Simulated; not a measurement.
# BrYbSb2O4Cl, PBE: a self-consistent calculation at fixed positions

Program: an electronic-structure code (development build), plane waves with its own PAW datasets. The cell is a crystal's, with a point defect. It was generated, and needn't be a real material.

## Input

Lengths are in Å, energies in eV and positions fractional. Keys for the starting density, mixing and convergence are left out.

```yaml
crystal:
  lattice:
    - [4.176537, -0.089821, 0.097315]
    - [-0.089821, 4.104885, -0.016817]
    - [0.228921, -0.039561, 9.876067]
  atoms:
    - { symbol: Br, position: [0.991933, 0.992611, 0.505486] }
    - { symbol: Yb, position: [0.974488, 0.981134, 0.990865] }
    - { symbol: Sb, position: [0.476132, 0.549543, 0.714852] }
    - { symbol: Sb, position: [0.550517, 0.524982, 0.292398] }
    - { symbol: O, position: [0.480116, 0.979532, 0.840821] }
    - { symbol: O, position: [0.039389, 0.538814, 0.840623] }
    - { symbol: O, position: [0.484951, 0.935698, 0.174602] }
    - { symbol: O, position: [0.96131, 0.518721, 0.142291] }
    - { symbol: Cl, position: [0.07706, 0.187176, 0.698644] }
kpoints:
  mp_grid: { grid: [4, 5, 2], shift: [0.5, 0.0, 0.0] }
magnetization:
  spin_polarized: false
scf:
  occupations: { method: fermi_dirac }
  lower_state_search: "off"
hamiltonian:
  pseudopotentials: { kind: paw }
  xc: pbe
basis:
  ecutwfc: 420
```

## Result

- Free energy: -32892.7116 eV per cell, -3654.7457 eV per atom (its zero depends on the PAW datasets)
- Energy extrapolated to zero smearing: -32892.6040 eV per cell
- Valence electrons: 92
- k-points at the start of the run: 20
- Spin: not polarised

Electrons near each atom are the smooth valence density's integral over a sphere (radii in Å: Br 1.40, Yb 1.40, Sb 1.40, O 0.95, Cl 1.28). The spheres may overlap, only waves up to 11 Å⁻¹ are summed, and the values aren't ionic charges.

| Atom | Electrons |
|---|---|
| Br 1 | 6.26 |
| Yb 2 | 21.83 |
| Sb 3 | 13.17 |
| Sb 4 | 12.83 |
| O 5 | 5.59 |
| O 6 | 5.62 |
| O 7 | 5.52 |
| O 8 | 5.51 |
| Cl 9 | 6.70 |

Long-wave Fourier components of the smooth valence density, as its integral over the cell times exp(-iG·r), in electrons:

| h k l | d, Å | Re | Im |
|---|---|---|---|
| 0 0 1 | 9.868 | 20.3 | 7.88 |
| 0 0 2 | 4.934 | -8.93 | -0.23 |
| 1 0 0 | 4.170 | 6.11 | 1.69 |
| 0 1 0 | 4.102 | 3.83 | 7.68 |
| 1 0 1 | 3.907 | 27.3 | 7.43 |
| 0 1 -1 | 3.797 | 14.9 | 1.60 |
| 1 0 -1 | 3.779 | 10.2 | -2.44 |
| 0 1 1 | 3.779 | 20.6 | 7.39 |
| 0 0 3 | 3.289 | 11.0 | 0.18 |
| 1 0 2 | 3.260 | 34.1 | 2.09 |
| 0 1 -2 | 3.164 | 33.9 | -1.99 |
| 0 1 2 | 3.144 | 31.1 | 0.49 |
| 1 0 -2 | 3.115 | 35.0 | 5.28 |
| 1 -1 0 | 2.990 | 20.8 | 5.14 |

This state isn't known to be the ground state.
